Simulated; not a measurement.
# Tb4Tl2, PBE: a self-consistent calculation at fixed positions

Program: an electronic-structure code (development build), plane waves with its own PAW datasets. The cell is strained, with displaced atoms. It was generated, and needn't be a real material.

## Input

Lengths are in Å, energies in eV and positions fractional. Keys for the starting density, mixing and convergence are left out.

```yaml
crystal:
  lattice:
    - [5.423823, -0.082888, -0.087785]
    - [-2.783694, 4.73599, 0.162534]
    - [-0.109531, 0.170932, 6.734662]
  atoms:
    - { symbol: Tb, position: [0.006968, 0.034028, 0.996701], spin: 6.0 }
    - { symbol: Tb, position: [0.980318, 0.991828, 0.507222], spin: -6.0 }
    - { symbol: Tl, position: [0.297031, 0.653291, 0.230486] }
    - { symbol: Tl, position: [0.663907, 0.379957, 0.720251] }
    - { symbol: Tb, position: [0.377447, 0.670616, 0.741659], spin: 6.0 }
    - { symbol: Tb, position: [0.67117, 0.337932, 0.267643], spin: -6.0 }
kpoints:
  mp_grid: { grid: [4, 4, 3], shift: [0.5, 0.0, 0.0] }
magnetization:
  spin_polarized: true
scf:
  occupations: { method: fermi_dirac }
hamiltonian:
  pseudopotentials: { kind: paw }
  xc: pbe
basis:
  ecutwfc: 420
```

## Result

- Free energy: -62664.4156 eV per cell, -10444.0693 eV per atom (its zero depends on the PAW datasets)
- Energy extrapolated to zero smearing: -62663.9933 eV per cell
- Valence electrons: 102
- k-points at the start of the run: 24
- Spin: collinear
- Total spin moment of the cell: about -0.1 μB

Electrons near each atom are the smooth valence density's integral over a sphere (radii in Å: Tb 1.40, Tl 1.40). The spheres may overlap, only waves up to 11 Å⁻¹ are summed, and the values aren't ionic charges. The spin moments are the program's own, from other spheres that don't overlap.

| Atom | Electrons | Spin moment, μB |
|---|---|---|
| Tb 1 | 16.75 | 5.87 |
| Tb 2 | 16.80 | -5.89 |
| Tl 3 | 11.44 | 0.00 |
| Tl 4 | 11.50 | -0.01 |
| Tb 5 | 16.83 | 5.78 |
| Tb 6 | 16.79 | -5.81 |

Long-wave Fourier components of the smooth valence density, as its integral over the cell times exp(-iG·r), in electrons:

| h k l | d, Å | Re | Im |
|---|---|---|---|
| 0 0 1 | 6.726 | -3.46 | 1.09 |
| 1 -1 0 | 4.753 | 10.1 | 3.24 |
| 0 1 0 | 4.689 | 1.70 | -0.65 |
| 1 0 0 | 4.634 | 3.95 | 2.98 |
| 1 -1 -1 | 3.982 | 10.2 | -3.32 |
| 0 1 1 | 3.939 | -9.01 | -0.77 |
| 1 0 -1 | 3.820 | -3.74 | -1.18 |
| 1 0 1 | 3.812 | 7.41 | -9.82 |
| 1 -1 1 | 3.789 | -9.17 | 11.8 |
| 0 1 -1 | 3.759 | 11.7 | -1.12 |
| 0 0 2 | 3.363 | -14.6 | -3.90 |
| 1 -1 -2 | 2.816 | 32.8 | 2.30 |
| 0 1 2 | 2.800 | 42.9 | -1.90 |
| 1 -2 0 | 2.743 | 53.1 | 6.06 |

This state isn't known to be the ground state. An open f shell has many self-consistent states, and a run often ends in a higher one.
